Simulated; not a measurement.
# Au10In6, a composed functional: a self-consistent calculation at fixed positions

Program: an electronic-structure code (development build), plane waves with its own PAW datasets. The cell is a known structure type with other elements put in, then strained and with its atoms displaced. It was generated, and needn't be a real material.

## Input

Lengths are in Å, energies in eV and positions fractional. Keys for the starting density, mixing and convergence are left out.

```yaml
crystal:
  lattice:
    - [11.066333, -0.253356, -0.122062]
    - [-0.128747, 5.710277, 0.069748]
    - [-0.046953, 0.052797, 4.280362]
  atoms:
    - { symbol: Au, position: [0.2013, 0.095396, 0.041119] }
    - { symbol: Au, position: [0.766116, 0.931729, 0.05269] }
    - { symbol: Au, position: [0.696732, 0.374539, 0.05151] }
    - { symbol: Au, position: [0.291074, 0.63482, 0.994704] }
    - { symbol: In, position: [0.139486, 0.297978, 0.444883] }
    - { symbol: In, position: [0.867936, 0.642073, 0.523779] }
    - { symbol: In, position: [0.651486, 0.15856, 0.553985] }
    - { symbol: In, position: [0.340919, 0.812089, 0.447296] }
    - { symbol: Au, position: [0.995062, 0.456508, 0.985453] }
    - { symbol: Au, position: [0.500028, 0.995227, 0.832405] }
    - { symbol: Au, position: [0.397704, 0.365838, 0.445295] }
    - { symbol: Au, position: [0.629496, 0.704791, 0.541025] }
    - { symbol: Au, position: [0.908805, 0.129437, 0.499616] }
    - { symbol: Au, position: [0.119089, 0.822617, 0.51932] }
    - { symbol: In, position: [0.012548, 0.963097, 0.045006] }
    - { symbol: In, position: [0.481082, 0.539849, 0.951535] }
kpoints:
  mp_grid: { grid: [2, 3, 4], shift: [0.0, 0.0, 0.0] }
magnetization:
  spin_polarized: false
scf:
  occupations: { method: fermi_dirac, width: 0.0194 }
  lower_state_search: "off"
hamiltonian:
  pseudopotentials: { kind: paw }
  xc: { exchange: { rpw86: 0.38, rpbe: 0.62 }, correlation: pbe }
basis:
  ecutwfc: 420
```

## Result

- Free energy: -165595.6174 eV per cell, -10349.7261 eV per atom (its zero depends on the PAW datasets)
- Energy extrapolated to zero smearing: -165595.6126 eV per cell
- Valence electrons: 268
- k-points at the start of the run: 14
- Spin: not polarised

Electrons near each atom are the smooth valence density's integral over a sphere (radii in Å: Au 1.40, In 1.40). The spheres may overlap, only waves up to 11 Å⁻¹ are summed, and the values aren't ionic charges.

| Atom | Electrons |
|---|---|
| Au 1 | 18.54 |
| Au 2 | 18.05 |
| Au 3 | 18.12 |
| Au 4 | 18.52 |
| In 5 | 12.03 |
| In 6 | 11.64 |
| In 7 | 12.20 |
| In 8 | 12.19 |
| Au 9 | 17.99 |
| Au 10 | 18.29 |
| Au 11 | 18.15 |
| Au 12 | 18.14 |
| Au 13 | 18.15 |
| Au 14 | 18.27 |
| In 15 | 12.37 |
| In 16 | 12.35 |

Long-wave Fourier components of the smooth valence density, as its integral over the cell times exp(-iG·r), in electrons:

| h k l | d, Å | Re | Im |
|---|---|---|---|
| 1 0 0 | 11.056 | 0.70 | -2.40 |
| 0 1 0 | 5.705 | 9.64 | 4.77 |
| 2 0 0 | 5.528 | -1.85 | -8.56 |
| 1 -1 0 | 5.165 | 7.78 | 12.1 |
| 1 1 0 | 4.979 | 21.6 | -3.05 |
| 0 0 1 | 4.279 | 3.10 | 0.38 |
| 2 -1 0 | 4.062 | -3.31 | -7.35 |
| 1 0 -1 | 4.019 | 7.53 | 13.5 |
| 1 0 1 | 3.962 | -6.21 | -17.2 |
| 2 1 0 | 3.883 | -7.75 | -20.6 |
| 3 0 0 | 3.685 | 13.6 | -5.09 |
| 0 1 1 | 3.463 | -14.8 | -0.49 |
| 2 0 -1 | 3.419 | -14.5 | -24.6 |
| 0 1 -1 | 3.384 | 5.71 | -9.74 |

This state isn't known to be the ground state.
